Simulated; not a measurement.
# SeNa2, HSE06 with spin-orbit coupling: a self-consistent calculation at fixed positions

Program: an electronic-structure code (development build), plane waves with its own PAW datasets. The cell matches entry 1538738 of the Crystallography Open Database, at 1.014 times its volume per atom.

## Input

Lengths are in Å, energies in eV and positions fractional. Keys for the starting density, mixing and convergence are left out.

```yaml
crystal:
  lattice:
    - [0.0, 3.427898, 3.427898]
    - [3.427898, 0.0, 3.427898]
    - [3.427898, 3.427898, 0.0]
  atoms:
    - { symbol: Se, position: [0.0, 0.0, 0.0] }
    - { symbol: Na, position: [0.25, 0.25, 0.25] }
    - { symbol: Na, position: [0.75, 0.75, 0.75] }
kpoints:
  mp_grid: { grid: [3, 3, 3], shift: [0, 0, 0] }
magnetization:
  noncollinear: true
  spin_orbit: true
scf:
  occupations: { method: methfessel_paxton, width: 0.0751 }
hamiltonian:
  pseudopotentials: { kind: paw_fr }
  xc: hse06
basis:
  ecutwfc: 420
```

## Result

The hybrid ran on the mesh above. Its free energy and density were then corrected to a 5×5×5 mesh, by adding the change that a PBE run showed between the two meshes.

- Free energy: -8446.3474 eV per cell, -2815.4491 eV per atom (its zero depends on the PAW datasets)
- Valence electrons: 34
- k-points at the start of the run: 4
- Spin: spinor wavefunctions, with every site's spin moment under 0.01 μB

Electrons near each atom are the smooth valence density's integral over a sphere (radii in Å: Se 1.40, Na 1.40). The spheres may overlap, only waves up to 11 Å⁻¹ are summed, and the values aren't ionic charges.

| Atom | Electrons |
|---|---|
| Se 1 | 15.07 |
| Na 2 | 8.26 |
| Na 3 | 8.26 |

Long-wave Fourier components of the smooth valence density, as its integral over the cell times exp(-iG·r), in electrons:

| h k l | d, Å | Re | Im |
|---|---|---|---|
| 0 0 1 | 3.958 | 12.8 | 0.00 |
| 0 1 0 | 3.958 | 12.8 | 0.00 |
| 1 0 0 | 3.958 | 12.8 | 0.00 |
| 1 1 1 | 3.958 | 12.8 | 0.00 |
| 0 1 1 | 3.428 | -2.10 | 0.00 |
| 1 0 1 | 3.428 | -2.10 | 0.00 |
| 1 1 0 | 3.428 | -2.10 | 0.00 |
| 0 1 -1 | 2.424 | 21.3 | 0.00 |
| 1 0 -1 | 2.424 | 21.3 | 0.00 |
| 1 1 2 | 2.424 | 21.3 | 0.00 |
| 1 2 1 | 2.424 | 21.3 | 0.00 |
| 1 -1 0 | 2.424 | 21.3 | 0.00 |
| 2 1 1 | 2.424 | 21.3 | 0.00 |
| 0 1 2 | 2.067 | 7.92 | 0.00 |

This state isn't known to be the ground state.
